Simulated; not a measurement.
# Fe2Cr4S8, RPBE: a self-consistent calculation at fixed positions

Program: an electronic-structure code (development build), plane waves with its own PAW datasets. The cell matches entry 9012149 of the Crystallography Open Database, at 1.030 times its volume per atom.

## Input

Lengths are in Å, energies in eV and positions fractional. Keys for the starting density, mixing and convergence are left out.

```yaml
crystal:
  lattice:
    - [0.0, 5.04803962, 5.04803962]
    - [5.04803962, 0.0, 5.04803962]
    - [5.04803962, 5.04803962, 0.0]
  atoms:
    - { symbol: Fe, position: [0.0, 0.0, 0.0] }
    - { symbol: Fe, position: [0.25, 0.25, 0.25] }
    - { symbol: Cr, position: [0.625, 0.625, 0.625] }
    - { symbol: Cr, position: [0.125, 0.625, 0.625] }
    - { symbol: Cr, position: [0.625, 0.625, 0.125] }
    - { symbol: Cr, position: [0.625, 0.125, 0.625] }
    - { symbol: S, position: [0.383, 0.383, 0.383] }
    - { symbol: S, position: [0.399, 0.867, 0.867] }
    - { symbol: S, position: [0.383, 0.383, 0.851] }
    - { symbol: S, position: [0.867, 0.399, 0.867] }
    - { symbol: S, position: [0.851, 0.383, 0.383] }
    - { symbol: S, position: [0.867, 0.867, 0.867] }
    - { symbol: S, position: [0.383, 0.851, 0.383] }
    - { symbol: S, position: [0.867, 0.867, 0.399] }
kpoints:
  mp_grid: { grid: [3, 3, 3], shift: [0.0, 0.0, 0.0] }
magnetization:
  spin_polarized: false
scf:
  occupations: { method: fermi_dirac }
  lower_state_search: "off"
hamiltonian:
  pseudopotentials: { kind: paw }
  xc: rpbe
basis:
  ecutwfc: 420
```

## Result

- Free energy: -29746.4260 eV per cell, -2124.7447 eV per atom (its zero depends on the PAW datasets)
- Energy extrapolated to zero smearing: -29745.9634 eV per cell
- Valence electrons: 136
- k-points at the start of the run: 4
- Spin: not polarised

Electrons near each atom are the smooth valence density's integral over a sphere (radii in Å: Fe 1.40, Cr 1.40, S 1.32). The spheres may overlap, only waves up to 11 Å⁻¹ are summed, and the values aren't ionic charges.

| Atom | Electrons |
|---|---|
| Fe 1 | 15.58 |
| Fe 2 | 15.58 |
| Cr 3 | 13.30 |
| Cr 4 | 13.30 |
| Cr 5 | 13.30 |
| Cr 6 | 13.30 |
| S 7 | 5.39 |
| S 8 | 5.39 |
| S 9 | 5.39 |
| S 10 | 5.39 |
| S 11 | 5.39 |
| S 12 | 5.39 |
| S 13 | 5.39 |
| S 14 | 5.39 |

Long-wave Fourier components of the smooth valence density, as its integral over the cell times exp(-iG·r), in electrons:

| h k l | d, Å | Re | Im |
|---|---|---|---|
| 0 0 1 | 5.829 | -5.06 | 5.06 |
| 0 1 0 | 5.829 | -5.06 | 5.06 |
| 1 0 0 | 5.829 | -5.06 | 5.06 |
| 1 1 1 | 5.829 | -5.06 | -5.06 |
| 1 2 1 | 3.570 | 25.0 | 0.00 |
| 2 1 1 | 3.570 | 25.0 | 0.00 |
| 0 1 -1 | 3.570 | 25.0 | 0.00 |
| 1 0 -1 | 3.570 | 25.0 | 0.00 |
| 1 1 2 | 3.570 | 25.0 | 0.00 |
| 1 -1 0 | 3.570 | 25.0 | 0.00 |
| 0 1 2 | 3.044 | 24.4 | 24.4 |
| 0 2 1 | 3.044 | 24.4 | 24.4 |
| 1 0 2 | 3.044 | 24.4 | 24.4 |
| 1 1 -1 | 3.044 | 24.4 | -24.4 |

This state isn't known to be the ground state.
